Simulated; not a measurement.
# Mo2O4, r2SCAN +U with spin-orbit coupling: a self-consistent calculation at fixed positions

Program: an electronic-structure code (development build), plane waves with its own PAW datasets. The cell is a known structure type with other elements put in, at an estimated volume. It was generated, and needn't be a real material.

## Input

Lengths are in Å, energies in eV and positions fractional. Keys for the starting density, mixing and convergence are left out.

```yaml
crystal:
  lattice:
    - [4.5982252, 0.0, 0.0]
    - [0.0, 4.5982252, 0.0]
    - [0.0, 0.0, 3.02265104]
  atoms:
    - { symbol: Mo, position: [0.0, 0.0, 0.0] }
    - { symbol: Mo, position: [0.5, 0.5, 0.5] }
    - { symbol: O, position: [0.304, 0.304, 0.0] }
    - { symbol: O, position: [0.696, 0.696, 0.0] }
    - { symbol: O, position: [0.804, 0.196, 0.5] }
    - { symbol: O, position: [0.196, 0.804, 0.5] }
kpoints:
  mp_grid: { grid: [4, 4, 6], shift: [0.5, 0.5, 0.0] }
magnetization:
  noncollinear: true
  spin_orbit: true
scf:
  occupations: { method: fermi_dirac, width: 0.0364 }
hamiltonian:
  pseudopotentials: { kind: paw_fr }
  xc: r2scan
  hubbard:
    projectors: all-electron-ortho-atomic
    sites: [{ species: Mo, l: d, u_eff: 2.35 }]
basis:
  ecutwfc: 500
```

## Result

- Free energy: -12193.1015 eV per cell, -2032.1836 eV per atom (its zero depends on the PAW datasets)
- Energy extrapolated to zero smearing: -12193.0952 eV per cell
- Valence electrons: 52
- k-points at the start of the run: 12
- Spin: spinor wavefunctions, with every site's spin moment under 0.01 μB

Electrons near each atom are the smooth valence density's integral over a sphere (radii in Å: Mo 1.40, O 0.95). The spheres may overlap, only waves up to 11 Å⁻¹ are summed, and the values aren't ionic charges.

| Atom | Electrons |
|---|---|
| Mo 1 | 13.40 |
| Mo 2 | 13.40 |
| O 3 | 5.88 |
| O 4 | 5.88 |
| O 5 | 5.88 |
| O 6 | 5.88 |

Eigenvalues of the Hubbard occupation matrices (spin and orbital together):

- Mo 1 4d: 0.25 0.25 0.34 0.34 0.35 0.35 0.52 0.52 0.68 0.68
- Mo 2 4d: 0.25 0.25 0.34 0.34 0.35 0.35 0.52 0.52 0.68 0.68

Long-wave Fourier components of the smooth valence density, as its integral over the cell times exp(-iG·r), in electrons:

| h k l | d, Å | Re | Im |
|---|---|---|---|
| 1 1 0 | 3.251 | 18.3 | 0.00 |
| 1 -1 0 | 3.251 | 18.3 | 0.00 |
| 0 1 1 | 2.526 | 7.29 | 0.00 |
| 0 1 -1 | 2.526 | 7.29 | 0.00 |
| 1 0 1 | 2.526 | 7.29 | 0.00 |
| 1 0 -1 | 2.526 | 7.29 | 0.00 |
| 0 2 0 | 2.299 | -0.20 | 0.00 |
| 2 0 0 | 2.299 | -0.20 | 0.00 |
| 1 1 1 | 2.214 | -12.3 | 0.00 |
| 1 1 -1 | 2.214 | -12.3 | 0.00 |
| 1 -1 1 | 2.214 | 12.3 | 0.00 |
| 1 -1 -1 | 2.214 | 12.3 | 0.00 |
| 1 2 0 | 2.056 | 7.53 | 0.00 |
| 1 -2 0 | 2.056 | -7.53 | 0.00 |

A later search on this cell and these settings reached a state 338 meV per atom lower, so the state above isn't the ground state.
